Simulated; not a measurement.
# Hg8O4Cl4, a composed functional: a self-consistent calculation at fixed positions

Program: an electronic-structure code (development build), plane waves with its own PAW datasets. The cell matches entry 9009904 of the Crystallography Open Database, at 0.973 times its volume per atom.

## Input

Lengths are in Å, energies in eV and positions fractional. Keys for the starting density, mixing and convergence are left out.

```yaml
crystal:
  lattice:
    - [0.0, 5.86183, 0.0]
    - [2.0892, -2.930915, 5.546123]
    - [7.580589, 0.0, -5.546123]
  atoms:
    - { symbol: Hg, position: [0.5, 0.5, 0.5] }
    - { symbol: Hg, position: [0.0, 0.5, 0.0] }
    - { symbol: Hg, position: [0.591, 0.0, 0.75] }
    - { symbol: Hg, position: [0.409, 0.0, 0.25] }
    - { symbol: Hg, position: [0.2436, 0.098, 0.8964] }
    - { symbol: Hg, position: [0.1456, 0.902, 0.6036] }
    - { symbol: Hg, position: [0.7564, 0.902, 0.1036] }
    - { symbol: Hg, position: [0.8544, 0.098, 0.3964] }
    - { symbol: O, position: [0.258, 0.158, 0.436] }
    - { symbol: O, position: [0.1, 0.842, 0.064] }
    - { symbol: O, position: [0.742, 0.842, 0.564] }
    - { symbol: O, position: [0.9, 0.158, 0.936] }
    - { symbol: Cl, position: [0.4896, 0.3892, 0.1452] }
    - { symbol: Cl, position: [0.1004, 0.6108, 0.3548] }
    - { symbol: Cl, position: [0.5104, 0.6108, 0.8548] }
    - { symbol: Cl, position: [0.8996, 0.3892, 0.6452] }
kpoints:
  mp_grid: { grid: [4, 3, 2], shift: [0.5, 0.5, 0.5] }
magnetization:
  spin_polarized: false
scf:
  occupations: { method: cold, width: 0.0618 }
  lower_state_search: "off"
hamiltonian:
  pseudopotentials: { kind: paw }
  xc: { exchange: { rpw86: 0.28, slater: 0.72 }, correlation: pbe }
basis:
  ecutwfc: 420
```

## Result

- Free energy: -114865.8288 eV per cell, -7179.1143 eV per atom (its zero depends on the PAW datasets)
- Energy extrapolated to zero smearing: -114865.8288 eV per cell
- Valence electrons: 212
- k-points at the start of the run: 12
- Spin: not polarised

Electrons near each atom are the smooth valence density's integral over a sphere (radii in Å: Hg 1.40, O 0.95, Cl 1.28). The spheres may overlap, only waves up to 11 Å⁻¹ are summed, and the values aren't ionic charges.

| Atom | Electrons |
|---|---|
| Hg 1 | 18.73 |
| Hg 2 | 18.73 |
| Hg 3 | 18.64 |
| Hg 4 | 18.64 |
| Hg 5 | 18.58 |
| Hg 6 | 18.58 |
| Hg 7 | 18.58 |
| Hg 8 | 18.58 |
| O 9 | 5.57 |
| O 10 | 5.57 |
| O 11 | 5.57 |
| O 12 | 5.57 |
| Cl 13 | 6.13 |
| Cl 14 | 6.13 |
| Cl 15 | 6.13 |
| Cl 16 | 6.13 |

Long-wave Fourier components of the smooth valence density, as its integral over the cell times exp(-iG·r), in electrons:

| h k l | d, Å | Re | Im |
|---|---|---|---|
| 0 1 0 | 5.710 | 50.6 | 0.00 |
| 1 0 0 | 5.215 | -0.40 | 0.00 |
| 1 -1 0 | 5.215 | -0.40 | 0.00 |
| 1 0 -1 | 4.778 | 8.68 | 0.00 |
| 1 -1 1 | 4.778 | -8.68 | 0.00 |
| 0 0 2 | 4.524 | 26.0 | 0.00 |
| 1 0 1 | 4.296 | 19.7 | 0.00 |
| 1 -1 -1 | 4.296 | -19.7 | 0.00 |
| 0 1 -2 | 4.125 | -70.6 | 0.00 |
| 1 0 -2 | 3.646 | 21.4 | 0.00 |
| 1 -1 2 | 3.646 | 21.4 | 0.00 |
| 1 1 -1 | 3.248 | -51.8 | 0.00 |
| 1 -2 1 | 3.248 | 51.8 | 0.00 |
| 1 0 2 | 3.228 | 43.7 | 0.00 |

This state isn't known to be the ground state.
